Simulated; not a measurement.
# CuBa15O16, r2SCAN +U: a self-consistent calculation at fixed positions

Program: an electronic-structure code (development build), plane waves with its own PAW datasets. The cell is a crystal's, with a point defect. It was generated, and needn't be a real material.

## Input

Lengths are in Å, energies in eV and positions fractional. Keys for the starting density, mixing and convergence are left out.

```yaml
crystal:
  lattice:
    - [-5.57296708, 5.57296708, 5.57296708]
    - [5.57296708, -5.57296708, 5.57296708]
    - [5.57296708, 5.57296708, -5.57296708]
  atoms:
    - { symbol: Cu, position: [0.0, 0.0, 0.0], spin: 1.32 }
    - { symbol: Ba, position: [0.0, 0.25, 0.75], spin: 1.32 }
    - { symbol: Ba, position: [0.0, 0.5, 0.5], spin: 1.32 }
    - { symbol: Ba, position: [0.0, 0.75, 0.25], spin: 1.32 }
    - { symbol: Ba, position: [0.25, 0.0, 0.75], spin: 1.32 }
    - { symbol: Ba, position: [0.25, 0.25, 0.5], spin: 1.32 }
    - { symbol: Ba, position: [0.25, 0.5, 0.25], spin: 1.32 }
    - { symbol: Ba, position: [0.25, 0.75, 0.0], spin: 1.32 }
    - { symbol: Ba, position: [0.5, 0.0, 0.5], spin: 1.32 }
    - { symbol: Ba, position: [0.5, 0.25, 0.25], spin: 1.32 }
    - { symbol: Ba, position: [0.5, 0.5, 0.0], spin: 1.32 }
    - { symbol: Ba, position: [0.5, 0.75, 0.75], spin: 1.32 }
    - { symbol: Ba, position: [0.75, 0.0, 0.25], spin: 1.32 }
    - { symbol: Ba, position: [0.75, 0.25, 0.0], spin: 1.32 }
    - { symbol: Ba, position: [0.75, 0.5, 0.75], spin: 1.32 }
    - { symbol: Ba, position: [0.75, 0.75, 0.5], spin: 1.32 }
    - { symbol: O, position: [0.5, 0.5, 0.5], spin: 1.32 }
    - { symbol: O, position: [0.5, 0.75, 0.25], spin: 1.32 }
    - { symbol: O, position: [0.5, 0.0, 0.0], spin: 1.32 }
    - { symbol: O, position: [0.5, 0.25, 0.75], spin: 1.32 }
    - { symbol: O, position: [0.75, 0.5, 0.25], spin: 1.32 }
    - { symbol: O, position: [0.747980158, 0.747980158, 0.0], spin: 1.32 }
    - { symbol: O, position: [0.747980158, 0.0, 0.747980158], spin: 1.32 }
    - { symbol: O, position: [0.75, 0.25, 0.5], spin: 1.32 }
    - { symbol: O, position: [0.0, 0.5, 0.0], spin: 1.32 }
    - { symbol: O, position: [0.0, 0.747980158, 0.747980158], spin: 1.32 }
    - { symbol: O, position: [0.0, 0.0, 0.5], spin: 1.32 }
    - { symbol: O, position: [0.0, 0.252019842, 0.252019842], spin: 1.32 }
    - { symbol: O, position: [0.25, 0.5, 0.75], spin: 1.32 }
    - { symbol: O, position: [0.25, 0.75, 0.5], spin: 1.32 }
    - { symbol: O, position: [0.252019842, 0.0, 0.252019842], spin: 1.32 }
    - { symbol: O, position: [0.252019842, 0.252019842, 0.0], spin: 1.32 }
kpoints:
  mp_grid: { grid: [3, 3, 3], shift: [0.0, 0.0, 0.0] }
magnetization:
  spin_polarized: true
scf:
  occupations: { method: fermi_dirac, width: 0.0897 }
  lower_state_search: "off"
hamiltonian:
  pseudopotentials: { kind: paw }
  xc: r2scan
  hubbard:
    projectors: all-electron-ortho-atomic
    sites: [{ species: Cu, l: d, u_eff: 3.59 }]
basis:
  ecutwfc: 500
```

## Result

- Free energy: -105234.4962 eV per cell, -3288.5780 eV per atom (its zero depends on the PAW datasets)
- Valence electrons: 265
- Spin: collinear

Electrons near each atom are the smooth valence density's integral over a sphere (radii in Å: Cu 1.40, Ba 1.40, O 0.95). The spheres may overlap, only waves up to 11 Å⁻¹ are summed, and the values aren't ionic charges. The spin moments are the program's own, from other spheres that don't overlap.

| Atom | Electrons | Spin moment, μB |
|---|---|---|
| Cu 1 | 17.79 | 0.09 |
| Ba 2 | 7.39 | 0.00 |
| Ba 3 | 7.40 | 0.00 |
| Ba 4 | 7.39 | 0.00 |
| Ba 5 | 7.39 | 0.00 |
| Ba 6 | 7.39 | 0.00 |
| Ba 7 | 7.39 | 0.00 |
| Ba 8 | 7.39 | 0.00 |
| Ba 9 | 7.40 | 0.00 |
| Ba 10 | 7.39 | 0.00 |
| Ba 11 | 7.40 | 0.00 |
| Ba 12 | 7.39 | 0.00 |
| Ba 13 | 7.39 | 0.00 |
| Ba 14 | 7.39 | 0.00 |
| Ba 15 | 7.39 | 0.00 |
| Ba 16 | 7.39 | 0.00 |
| O 17 | 5.61 | 0.00 |
| O 18 | 5.61 | 0.00 |
| O 19 | 5.61 | 0.00 |
| O 20 | 5.61 | 0.00 |
| O 21 | 5.61 | 0.00 |
| O 22 | 5.55 | 0.10 |
| O 23 | 5.55 | 0.10 |
| O 24 | 5.61 | 0.00 |
| O 25 | 5.61 | 0.00 |
| O 26 | 5.55 | 0.10 |
| O 27 | 5.61 | 0.00 |
| O 28 | 5.55 | 0.10 |
| O 29 | 5.61 | 0.00 |
| O 30 | 5.61 | 0.00 |
| O 31 | 5.55 | 0.10 |
| O 32 | 5.55 | 0.10 |

Eigenvalues of the Hubbard occupation matrices (spin up; spin down):

- Cu 1 3d: 1.00 1.00 1.00 1.00 1.00; 0.95 0.95 1.00 1.00 1.00

Long-wave Fourier components of the smooth valence density, as its integral over the cell times exp(-iG·r), in electrons:

| h k l | d, Å | Re | Im |
|---|---|---|---|
| 0 0 1 | 7.881 | 9.58 | 0.00 |
| 0 1 0 | 7.881 | 9.58 | 0.00 |
| 0 1 -1 | 7.881 | 9.58 | 0.00 |
| 1 0 0 | 7.881 | 9.58 | 0.00 |
| 1 0 -1 | 7.881 | 9.58 | 0.00 |
| 1 -1 0 | 7.881 | 9.58 | 0.00 |
| 1 1 -1 | 5.573 | 10.3 | 0.00 |
| 1 -1 1 | 5.573 | 10.3 | 0.00 |
| 1 -1 -1 | 5.573 | 10.3 | 0.00 |
| 0 1 1 | 4.550 | 10.5 | 0.00 |
| 0 1 -2 | 4.550 | 10.5 | 0.00 |
| 0 2 -1 | 4.550 | 10.5 | 0.00 |
| 1 0 1 | 4.550 | 10.5 | 0.00 |
| 1 0 -2 | 4.550 | 10.5 | 0.00 |

This state isn't known to be the ground state.
